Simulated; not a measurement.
# Nd4Tl2, PBE: a self-consistent calculation at fixed positions

Program: an electronic-structure code (development build), plane waves with its own PAW datasets. The cell matches entry 1523453 of the Crystallography Open Database, at 0.984 times its volume per atom.

## Input

Lengths are in Å, energies in eV and positions fractional. Keys for the starting density, mixing and convergence are left out.

```yaml
crystal:
  lattice:
    - [2.744761, 4.754066, 0.0]
    - [-2.744761, 4.754066, 0.0]
    - [0.0, 0.0, 6.778367]
  atoms:
    - { symbol: Nd, position: [0.0, 0.0, 0.0] }
    - { symbol: Nd, position: [0.0, 0.0, 0.5] }
    - { symbol: Tl, position: [0.3333, 0.3334, 0.25] }
    - { symbol: Tl, position: [0.6666, 0.6667, 0.75] }
    - { symbol: Nd, position: [0.3333, 0.3334, 0.75] }
    - { symbol: Nd, position: [0.6666, 0.6667, 0.25] }
kpoints:
  mp_grid: { grid: [4, 4, 3], shift: [0.0, 0.0, 0.5] }
magnetization:
  spin_polarized: false
scf:
  occupations: { method: fermi_dirac }
  lower_state_search: "off"
hamiltonian:
  pseudopotentials: { kind: paw }
  xc: pbe
basis:
  ecutwfc: 420
```

## Result

- Free energy: -52207.6189 eV per cell, -8701.2698 eV per atom (its zero depends on the PAW datasets)
- Energy extrapolated to zero smearing: -52206.4900 eV per cell
- Valence electrons: 82
- k-points at the start of the run: 14
- Spin: not polarised

Electrons near each atom are the smooth valence density's integral over a sphere (radii in Å: Nd 1.40, Tl 1.40). The spheres may overlap, only waves up to 11 Å⁻¹ are summed, and the values aren't ionic charges.

| Atom | Electrons |
|---|---|
| Nd 1 | 11.57 |
| Nd 2 | 11.57 |
| Tl 3 | 11.44 |
| Tl 4 | 11.44 |
| Nd 5 | 11.58 |
| Nd 6 | 11.58 |

Long-wave Fourier components of the smooth valence density, as its integral over the cell times exp(-iG·r), in electrons:

| h k l | d, Å | Re | Im |
|---|---|---|---|
| 1 1 0 | 4.754 | 0.03 | 0.00 |
| 1 1 1 | 3.892 | 0.38 | 0.00 |
| 1 1 -1 | 3.892 | -0.38 | 0.00 |
| 0 1 1 | 3.892 | -0.38 | 0.00 |
| 0 1 -1 | 3.892 | 0.38 | 0.00 |
| 1 0 1 | 3.892 | -0.38 | 0.00 |
| 1 0 -1 | 3.892 | 0.38 | 0.00 |
| 0 0 2 | 3.389 | -15.8 | 0.00 |
| 1 1 2 | 2.760 | 23.6 | 0.00 |
| 1 1 -2 | 2.760 | 23.6 | 0.00 |
| 0 1 2 | 2.760 | 23.6 | 0.00 |
| 0 1 -2 | 2.760 | 23.6 | 0.00 |
| 1 0 2 | 2.760 | 23.6 | 0.00 |
| 1 0 -2 | 2.760 | 23.6 | 0.00 |

This state isn't known to be the ground state.
